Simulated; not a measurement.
# Cl8Se8Nb4, r2SCAN: a self-consistent calculation at fixed positions

Program: an electronic-structure code (development build), plane waves with its own PAW datasets. The cell is strained, with displaced atoms. It was generated, and needn't be a real material.

## Input

Lengths are in Å, energies in eV and positions fractional. Keys for the starting density, mixing and convergence are left out.

```yaml
crystal:
  lattice:
    - [9.733294, 5.839843, 0.044646]
    - [-3.250026, 5.858974, 0.012589]
    - [-2.688671, 1.857692, 6.696098]
  atoms:
    - { symbol: Cl, position: [0.28684, 0.054359, 0.20651] }
    - { symbol: Cl, position: [0.784113, 0.584045, 0.200929] }
    - { symbol: Cl, position: [0.202491, 0.445025, 0.765512] }
    - { symbol: Cl, position: [0.710409, 0.933565, 0.790197] }
    - { symbol: Se, position: [0.457116, 0.655909, 0.660256] }
    - { symbol: Se, position: [0.954775, 0.146414, 0.668355] }
    - { symbol: Se, position: [0.045555, 0.842893, 0.344843] }
    - { symbol: Se, position: [0.542957, 0.345564, 0.329986] }
    - { symbol: Cl, position: [0.088684, 0.444599, 0.228048] }
    - { symbol: Cl, position: [0.568587, 0.938647, 0.20969] }
    - { symbol: Cl, position: [0.422361, 0.07828, 0.797279] }
    - { symbol: Cl, position: [0.921749, 0.575079, 0.775147] }
    - { symbol: Se, position: [0.122576, 0.911028, 0.845844] }
    - { symbol: Se, position: [0.634338, 0.40762, 0.857016] }
    - { symbol: Se, position: [0.365641, 0.583521, 0.133919] }
    - { symbol: Se, position: [0.865257, 0.076637, 0.160869] }
    - { symbol: Nb, position: [0.066653, 0.214426, 0.992717] }
    - { symbol: Nb, position: [0.573735, 0.684891, 0.999093] }
    - { symbol: Nb, position: [0.444158, 0.314495, 0.991604] }
    - { symbol: Nb, position: [0.937181, 0.815803, 0.0043] }
kpoints:
  mp_grid: { grid: [2, 3, 3], shift: [0.0, 0.0, 0.0] }
magnetization:
  spin_polarized: false
scf:
  occupations: { method: fermi_dirac }
  lower_state_search: "off"
hamiltonian:
  pseudopotentials: { kind: paw }
  xc: r2scan
basis:
  ecutwfc: 500
```

## Result

- Free energy: -70769.0109 eV per cell, -3538.4505 eV per atom (its zero depends on the PAW datasets)
- Energy extrapolated to zero smearing: -70769.0061 eV per cell
- Valence electrons: 236
- k-points at the start of the run: 10
- Spin: not polarised

Electrons near each atom are the smooth valence density's integral over a sphere (radii in Å: Cl 1.28, Se 1.40, Nb 1.40). The spheres may overlap, only waves up to 11 Å⁻¹ are summed, and the values aren't ionic charges.

| Atom | Electrons |
|---|---|
| Cl 1 | 6.22 |
| Cl 2 | 6.28 |
| Cl 3 | 6.22 |
| Cl 4 | 6.25 |
| Se 5 | 14.97 |
| Se 6 | 15.07 |
| Se 7 | 14.94 |
| Se 8 | 14.99 |
| Cl 9 | 6.20 |
| Cl 10 | 6.24 |
| Cl 11 | 6.25 |
| Cl 12 | 6.22 |
| Se 13 | 15.12 |
| Se 14 | 15.09 |
| Se 15 | 15.02 |
| Se 16 | 15.01 |
| Nb 17 | 11.00 |
| Nb 18 | 11.18 |
| Nb 19 | 11.25 |
| Nb 20 | 11.18 |

Long-wave Fourier components of the smooth valence density, as its integral over the cell times exp(-iG·r), in electrons:

| h k l | d, Å | Re | Im |
|---|---|---|---|
| 1 0 0 | 11.096 | 0.49 | 1.15 |
| 0 0 1 | 6.696 | 59.5 | 1.42 |
| 1 0 -1 | 6.347 | -3.77 | 0.35 |
| 0 1 0 | 6.115 | -0.63 | 1.73 |
| 0 1 1 | 5.858 | -1.32 | -1.68 |
| 1 1 0 | 5.637 | 58.5 | 5.04 |
| 2 0 0 | 5.548 | 64.1 | -3.07 |
| 1 -1 -1 | 5.341 | 29.5 | -1.59 |
| 1 0 1 | 5.269 | -2.89 | 3.23 |
| 1 -1 0 | 5.113 | 47.1 | -0.70 |
| 1 1 1 | 5.033 | 27.2 | 1.64 |
| 2 0 -1 | 4.790 | -13.0 | -3.59 |
| 2 1 0 | 4.367 | 0.17 | 2.86 |
| 2 -1 -1 | 4.181 | -1.13 | 2.65 |

This state isn't known to be the ground state.
